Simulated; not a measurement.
# Se2O2KZn, a composed functional: a self-consistent calculation at fixed positions

Program: an electronic-structure code (development build), plane waves with its own PAW datasets. The cell is a known structure type with other elements put in, at an estimated volume. It was generated, and needn't be a real material.

## Input

Lengths are in Å, energies in eV and positions fractional. Keys for the starting density, mixing and convergence are left out.

```yaml
crystal:
  lattice:
    - [1.361497, -4.159345, 0.0]
    - [0.0, 2.302503, -3.721871]
    - [5.672626, 4.159345, 0.0]
  atoms:
    - { symbol: Se, position: [0.356, 0.644, 0.068] }
    - { symbol: Se, position: [0.644, 0.356, 0.932] }
    - { symbol: O, position: [0.102, 0.898, 0.306] }
    - { symbol: O, position: [0.898, 0.102, 0.694] }
    - { symbol: K, position: [0.5, 0.5, 0.5] }
    - { symbol: Zn, position: [0.0, 0.0, 0.0] }
kpoints:
  mp_grid: { grid: [3, 3, 2], shift: [0, 0, 0] }
magnetization:
  spin_polarized: false
scf:
  occupations: { method: gaussian, width: 0.1268 }
hamiltonian:
  pseudopotentials: { kind: paw }
  xc:
    exchange: hjs_pbesol
    correlation: pbesol
    exx: { coeff: 0.328, omega: 0.295 }
basis:
  ecutwfc: 420
```

## Result

The hybrid ran on the mesh above. Its free energy and density were then corrected to a 5×5×3 mesh, by adding the change that a PBEsol run showed between the two meshes.

- Free energy: -16825.5358 eV per cell, -2804.2560 eV per atom (its zero depends on the PAW datasets)
- Valence electrons: 65
- k-points at the start of the run: 8
- Spin: not polarised

Electrons near each atom are the smooth valence density's integral over a sphere (radii in Å: Se 1.40, O 0.95, K 1.40, Zn 1.40). The spheres may overlap, only waves up to 11 Å⁻¹ are summed, and the values aren't ionic charges.

| Atom | Electrons |
|---|---|
| Se 1 | 14.92 |
| Se 2 | 14.92 |
| O 3 | 5.43 |
| O 4 | 5.43 |
| K 5 | 7.87 |
| Zn 6 | 11.80 |

Long-wave Fourier components of the smooth valence density, as its integral over the cell times exp(-iG·r), in electrons:

| h k l | d, Å | Re | Im |
|---|---|---|---|
| 0 0 1 | 6.565 | 25.4 | 0.00 |
| 1 0 0 | 3.722 | -3.62 | 0.00 |
| 0 1 0 | 3.722 | -3.62 | 0.00 |
| 1 -1 -1 | 3.722 | -3.62 | 0.00 |
| 1 0 -1 | 3.537 | 12.1 | 0.00 |
| 1 -1 0 | 3.537 | 12.1 | 0.00 |
| 0 1 1 | 3.537 | 12.1 | 0.00 |
| 0 0 2 | 3.282 | 21.8 | 0.00 |
| 1 0 1 | 3.003 | -13.2 | 0.00 |
| 1 -1 -2 | 3.003 | -13.1 | 0.00 |
| 0 1 -1 | 3.003 | -13.2 | 0.00 |
| 0 1 2 | 2.731 | -1.18 | 0.00 |
| 1 0 -2 | 2.731 | -1.18 | 0.00 |
| 1 -1 1 | 2.731 | -1.20 | 0.00 |

This state isn't known to be the ground state.
